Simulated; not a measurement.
# Cd3Mg, a composed functional: a self-consistent calculation at fixed positions

Program: an electronic-structure code (development build), plane waves with its own PAW datasets. The cell is a known structure type with other elements put in, then strained and with its atoms displaced. It was generated, and needn't be a real material.

## Input

Lengths are in Å, energies in eV and positions fractional. Keys for the starting density, mixing and convergence are left out.

```yaml
crystal:
  lattice:
    - [4.438298, 0.005175, -0.016905]
    - [0.005175, 4.461675, 0.005113]
    - [-0.016491, 0.004988, 4.344036]
  atoms:
    - { symbol: Cd, position: [0.062503, 0.478631, 0.465417] }
    - { symbol: Cd, position: [0.525265, 0.945947, 0.466265] }
    - { symbol: Cd, position: [0.506368, 0.550607, 0.113775] }
    - { symbol: Mg, position: [0.992062, 0.969254, 0.901417] }
kpoints:
  mp_grid: { grid: [4, 4, 4], shift: [0.0, 0.5, 0.5] }
magnetization:
  spin_polarized: false
scf:
  occupations: { method: fermi_dirac, width: 0.016 }
  lower_state_search: "off"
hamiltonian:
  pseudopotentials: { kind: paw }
  xc: { exchange: rpw86, correlation: pbe }
basis:
  ecutwfc: 420
```

## Result

- Free energy: -26836.7387 eV per cell, -6709.1847 eV per atom (its zero depends on the PAW datasets)
- Energy extrapolated to zero smearing: -26836.7378 eV per cell
- Valence electrons: 70
- k-points at the start of the run: 32
- Spin: not polarised

Electrons near each atom are the smooth valence density's integral over a sphere (radii in Å: Cd 1.40, Mg 1.40). The spheres may overlap, only waves up to 11 Å⁻¹ are summed, and the values aren't ionic charges.

| Atom | Electrons |
|---|---|
| Cd 1 | 18.88 |
| Cd 2 | 18.97 |
| Cd 3 | 19.02 |
| Mg 4 | 8.89 |

Long-wave Fourier components of the smooth valence density, as its integral over the cell times exp(-iG·r), in electrons:

| h k l | d, Å | Re | Im |
|---|---|---|---|
| 0 1 0 | 4.462 | -8.32 | 9.99 |
| 1 0 0 | 4.438 | -9.23 | -2.61 |
| 0 0 1 | 4.344 | -12.9 | -12.8 |
| 1 1 0 | 3.150 | -7.10 | -2.06 |
| 1 -1 0 | 3.143 | -3.71 | 16.4 |
| 1 0 -1 | 3.116 | -3.17 | -9.61 |
| 0 1 1 | 3.116 | -0.91 | 14.6 |
| 0 1 -1 | 3.109 | -6.11 | -11.2 |
| 1 0 1 | 3.093 | -4.22 | 17.0 |
| 1 -1 -1 | 2.555 | 28.9 | -10.3 |
| 1 1 -1 | 2.555 | 39.6 | -4.05 |
| 1 1 1 | 2.546 | 32.6 | -1.40 |
| 1 -1 1 | 2.538 | 39.0 | -8.93 |
| 0 2 0 | 2.231 | 32.2 | 5.43 |

This state isn't known to be the ground state.
